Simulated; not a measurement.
# S4Tl2In2, r2SCAN: a self-consistent calculation at fixed positions

Program: an electronic-structure code (development build), plane waves with its own PAW datasets. The cell is disordered. It was generated, and needn't be a real material.

## Input

Lengths are in Å, energies in eV and positions fractional. Keys for the starting density, mixing and convergence are left out.

```yaml
crystal:
  lattice:
    - [6.140358, -0.025043, -0.449782]
    - [-0.774116, 6.501595, 0.168463]
    - [-1.134527, 1.066888, 5.293995]
  atoms:
    - { symbol: S, position: [0.268001, 0.166302, 0.829401] }
    - { symbol: S, position: [0.584286, 0.345365, 0.200566] }
    - { symbol: S, position: [0.516738, 0.865825, 0.225619] }
    - { symbol: S, position: [0.744718, 0.538548, 0.630081] }
    - { symbol: Tl, position: [0.760224, 0.98405, 0.726868] }
    - { symbol: Tl, position: [0.063306, 0.062126, 0.290129] }
    - { symbol: In, position: [0.29912, 0.688862, 0.762335] }
    - { symbol: In, position: [0.037468, 0.56759, 0.216505] }
kpoints:
  mp_grid: { grid: [3, 3, 4], shift: [0.0, 0.0, 0.5] }
magnetization:
  spin_polarized: false
scf:
  occupations: { method: cold, width: 0.2521 }
  lower_state_search: "off"
hamiltonian:
  pseudopotentials: { kind: paw }
  xc: r2scan
basis:
  ecutwfc: 500
```

## Result

- Free energy: -37762.6525 eV per cell, -4720.3316 eV per atom (its zero depends on the PAW datasets)
- Energy extrapolated to zero smearing: -37762.6630 eV per cell
- Valence electrons: 76
- k-points at the start of the run: 18
- Spin: not polarised

Electrons near each atom are the smooth valence density's integral over a sphere (radii in Å: S 1.32, Tl 1.40, In 1.40). The spheres may overlap, only waves up to 11 Å⁻¹ are summed, and the values aren't ionic charges.

| Atom | Electrons |
|---|---|
| S 1 | 5.04 |
| S 2 | 4.98 |
| S 3 | 5.01 |
| S 4 | 5.00 |
| Tl 5 | 11.19 |
| Tl 6 | 11.20 |
| In 7 | 11.27 |
| In 8 | 11.25 |

Long-wave Fourier components of the smooth valence density, as the integral over the cell of the density times exp(-iG·r), in electrons:

| h k l | d, Å | Re | Im |
|---|---|---|---|
| 0 1 0 | 6.345 | 4.86 | 8.32 |
| 1 0 0 | 5.907 | 8.05 | -3.40 |
| 0 0 1 | 5.178 | 0.09 | -1.06 |
| 0 1 1 | 4.520 | -9.53 | 3.59 |
| 1 0 -1 | 4.506 | 0.47 | 7.39 |
| 1 -1 0 | 4.462 | -3.80 | 6.40 |
| 1 1 0 | 4.197 | 4.37 | 2.79 |
| 1 -1 -1 | 4.166 | 7.94 | -0.40 |
| 0 1 -1 | 3.643 | 4.34 | -4.28 |
| 1 0 1 | 3.478 | -4.14 | -16.2 |
| 1 1 -1 | 3.323 | 3.65 | -2.83 |
| 1 1 1 | 3.201 | -8.07 | 8.10 |
| 0 2 0 | 3.172 | 11.6 | -13.4 |
| 0 2 1 | 3.011 | -2.67 | -6.22 |

This state isn't known to be the ground state.
